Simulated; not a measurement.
# CuPrO2, r2SCAN: a self-consistent calculation at fixed positions

Program: an electronic-structure code (development build), plane waves with its own PAW datasets. The cell is a known structure type with other elements put in, at an estimated volume. It was generated, and needn't be a real material.

## Input

Lengths are in Å, energies in eV and positions fractional. Keys for the starting density, mixing and convergence are left out.

```yaml
crystal:
  lattice:
    - [1.868313, 3.23601, 0.0]
    - [-1.868313, 3.23601, 0.0]
    - [0.0, -2.15734, 5.812525]
  atoms:
    - { symbol: Cu, position: [0.0, 0.0, 0.0] }
    - { symbol: Pr, position: [0.5, 0.5, 0.5] }
    - { symbol: O, position: [0.108, 0.108, 0.324] }
    - { symbol: O, position: [0.892, 0.892, 0.676] }
kpoints:
  mp_grid: { grid: [6, 6, 3], shift: [0.5, 0.5, 0.5] }
magnetization:
  spin_polarized: false
scf:
  occupations: { method: fermi_dirac }
  lower_state_search: standard
hamiltonian:
  pseudopotentials: { kind: paw }
  xc: r2scan
basis:
  ecutwfc: 500
```

## Result

- Free energy: -14720.2973 eV per cell, -3680.0743 eV per atom (its zero depends on the PAW datasets)
- Energy extrapolated to zero smearing: -14720.1702 eV per cell
- Valence electrons: 44
- k-points at the start of the run: 33
- Spin: not polarised

Electrons near each atom are the smooth valence density's integral over a sphere (radii in Å: Cu 1.40, Pr 1.40, O 0.95). The spheres may overlap, only waves up to 11 Å⁻¹ are summed, and the values aren't ionic charges.

| Atom | Electrons |
|---|---|
| Cu 1 | 18.77 |
| Pr 2 | 10.45 |
| O 3 | 5.71 |
| O 4 | 5.71 |

Long-wave Fourier components of the smooth valence density, as its integral over the cell times exp(-iG·r), in electrons:

| h k l | d, Å | Re | Im |
|---|---|---|---|
| 0 0 1 | 5.812 | 2.44 | 0.00 |
| 1 1 -1 | 3.182 | 16.2 | 0.00 |
| 0 1 0 | 3.182 | 16.2 | 0.00 |
| 1 0 0 | 3.182 | 16.2 | 0.00 |
| 1 1 0 | 3.034 | 22.2 | 0.00 |
| 0 1 -1 | 3.034 | 22.2 | 0.00 |
| 1 0 -1 | 3.034 | 22.2 | 0.00 |
| 0 0 2 | 2.906 | 14.6 | 0.00 |
| 1 1 -2 | 2.598 | 10.7 | 0.00 |
| 0 1 1 | 2.598 | 10.7 | 0.00 |
| 1 0 1 | 2.598 | 10.7 | 0.00 |
| 1 1 1 | 2.372 | 1.83 | 0.00 |
| 0 1 -2 | 2.372 | 1.83 | 0.00 |
| 1 0 -2 | 2.372 | 1.83 | 0.00 |

This state isn't known to be the ground state.
